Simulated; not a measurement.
# OsN3, a composed functional: a self-consistent calculation at fixed positions

Program: an electronic-structure code (development build), plane waves with its own PAW datasets. The cell is a known structure type with other elements put in, then strained and with its atoms displaced. It was generated, and needn't be a real material.

## Input

Lengths are in Å, energies in eV and positions fractional. Keys for the starting density, mixing and convergence are left out.

```yaml
crystal:
  lattice:
    - [0.09212, 3.808353, 0.023338]
    - [3.952929, 0.09212, 0.001684]
    - [2.020893, 1.927626, -3.654729]
  atoms:
    - { symbol: Os, position: [0.013424, 0.990693, 0.051413] }
    - { symbol: "N", position: [0.488947, 0.430188, 0.018269] }
    - { symbol: "N", position: [0.257447, 0.778045, 0.536051] }
    - { symbol: "N", position: [0.829444, 0.2687, 0.444934] }
kpoints:
  mp_grid: { grid: [5, 5, 5], shift: [0.5, 0.0, 0.5] }
magnetization:
  spin_polarized: false
scf:
  occupations: { method: fermi_dirac }
  lower_state_search: "off"
hamiltonian:
  pseudopotentials: { kind: paw }
  xc: { exchange: pbe, correlation: none }
basis:
  ecutwfc: 420
```

## Result

- Free energy: -12378.2224 eV per cell, -3094.5556 eV per atom (its zero depends on the PAW datasets)
- Energy extrapolated to zero smearing: -12378.1618 eV per cell
- Valence electrons: 31
- k-points at the start of the run: 63
- Spin: not polarised

Electrons near each atom are the smooth valence density's integral over a sphere (radii in Å: Os 1.40, N 1.02). The spheres may overlap, only waves up to 11 Å⁻¹ are summed, and the values aren't ionic charges.

| Atom | Electrons |
|---|---|
| Os 1 | 13.99 |
| N 2 | 4.21 |
| N 3 | 4.22 |
| N 4 | 4.25 |

Long-wave Fourier components of the smooth valence density, as its integral over the cell times exp(-iG·r), in electrons:

| h k l | d, Å | Re | Im |
|---|---|---|---|
| 0 0 1 | 3.667 | 6.51 | -4.20 |
| 0 1 0 | 3.478 | 7.05 | -0.96 |
| 0 1 1 | 3.477 | 4.17 | -3.63 |
| 1 0 0 | 3.394 | 7.88 | -1.49 |
| 1 0 1 | 3.361 | 5.95 | -3.86 |
| 1 1 1 | 2.808 | 4.96 | 0.39 |
| 1 -1 0 | 2.677 | 4.91 | -1.43 |
| 1 1 0 | 2.239 | 12.3 | -0.87 |
| 1 1 2 | 2.219 | 10.9 | -4.48 |
| 1 -1 -1 | 2.171 | 11.6 | -0.20 |
| 1 -1 1 | 2.154 | 11.5 | -3.92 |
| 0 1 -1 | 2.079 | 4.32 | 0.70 |
| 0 1 2 | 2.078 | 4.81 | -3.63 |
| 1 0 -1 | 2.068 | 1.37 | 1.55 |

This state isn't known to be the ground state.
